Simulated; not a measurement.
# CoN6C6H3, r2SCAN: a self-consistent calculation at fixed positions

Program: an electronic-structure code (development build), plane waves with its own PAW datasets. The cell is strained, with displaced atoms. It was generated, and needn't be a real material.

## Input

Lengths are in Å, energies in eV and positions fractional. Keys for the starting density, mixing and convergence are left out.

```yaml
crystal:
  lattice:
    - [6.282107, 0.298146, -0.051442]
    - [-2.882852, 5.655743, 0.055223]
    - [-0.045881, 0.030384, 5.341475]
  atoms:
    - { symbol: Co, position: [0.000917, 0.999566, 0.995532] }
    - { symbol: "N", position: [0.376593, 0.002317, 0.319019] }
    - { symbol: "N", position: [0.995882, 0.377202, 0.326696] }
    - { symbol: "N", position: [0.628851, 0.626033, 0.322582] }
    - { symbol: "N", position: [0.000988, 0.628193, 0.685783] }
    - { symbol: "N", position: [0.623533, 0.994731, 0.670897] }
    - { symbol: "N", position: [0.378898, 0.375531, 0.680046] }
    - { symbol: C, position: [0.236159, 0.997914, 0.190796] }
    - { symbol: C, position: [0.002678, 0.236483, 0.194336] }
    - { symbol: C, position: [0.766565, 0.76601, 0.189857] }
    - { symbol: C, position: [0.998842, 0.760313, 0.805568] }
    - { symbol: C, position: [0.760056, 0.999398, 0.807682] }
    - { symbol: C, position: [0.236087, 0.23778, 0.806348] }
    - { symbol: H, position: [0.498907, 0.001699, 0.506222] }
    - { symbol: H, position: [0.002613, 0.506417, 0.494791] }
    - { symbol: H, position: [0.501576, 0.50208, 0.505723] }
kpoints:
  mp_grid: { grid: [3, 3, 4], shift: [0.0, 0.5, 0.5] }
magnetization:
  spin_polarized: false
scf:
  occupations: { method: gaussian, width: 0.027 }
  lower_state_search: "off"
hamiltonian:
  pseudopotentials: { kind: paw }
  xc: r2scan
basis:
  ecutwfc: 500
```

## Result

- Free energy: -8992.2398 eV per cell, -562.0150 eV per atom (its zero depends on the PAW datasets)
- Energy extrapolated to zero smearing: -8992.2398 eV per cell
- Valence electrons: 74
- k-points at the start of the run: 18
- Spin: not polarised

Electrons near each atom are the smooth valence density's integral over a sphere (radii in Å: Co 1.39, N 1.02, C 1.06, H 0.66). The spheres may overlap, only waves up to 11 Å⁻¹ are summed, and the values aren't ionic charges.

| Atom | Electrons |
|---|---|
| Co 1 | 18.75 |
| N 2 | 5.60 |
| N 3 | 5.43 |
| N 4 | 5.34 |
| N 5 | 5.66 |
| N 6 | 5.60 |
| N 7 | 5.38 |
| C 8 | 4.97 |
| C 9 | 4.64 |
| C 10 | 4.50 |
| C 11 | 5.07 |
| C 12 | 4.92 |
| C 13 | 4.55 |
| H 14 | 0.82 |
| H 15 | 0.75 |
| H 16 | 0.69 |

Long-wave Fourier components of the smooth valence density, as the integral over the cell of the density times exp(-iG·r), in electrons:

| h k l | d, Å | Re | Im |
|---|---|---|---|
| 0 1 0 | 5.786 | 18.8 | 0.38 |
| 1 0 0 | 5.732 | 18.7 | 0.11 |
| 0 0 1 | 5.341 | 8.31 | 0.56 |
| 1 -1 0 | 5.307 | 18.3 | -0.46 |
| 0 1 1 | 3.948 | 18.1 | 0.29 |
| 1 0 -1 | 3.927 | 18.4 | -0.72 |
| 0 1 -1 | 3.901 | 18.5 | 0.03 |
| 1 0 1 | 3.888 | 18.5 | 0.03 |
| 1 -1 -1 | 3.803 | 18.4 | -0.90 |
| 1 -1 1 | 3.727 | 18.0 | 0.16 |
| 1 1 0 | 3.428 | -1.93 | 0.12 |
| 1 -2 0 | 3.157 | -1.19 | 0.16 |
| 2 -1 0 | 3.131 | -1.36 | -0.27 |
| 0 2 0 | 2.893 | 16.3 | 0.20 |

This state isn't known to be the ground state. Spin polarisation was switched off, and a magnetic state may lie much lower.
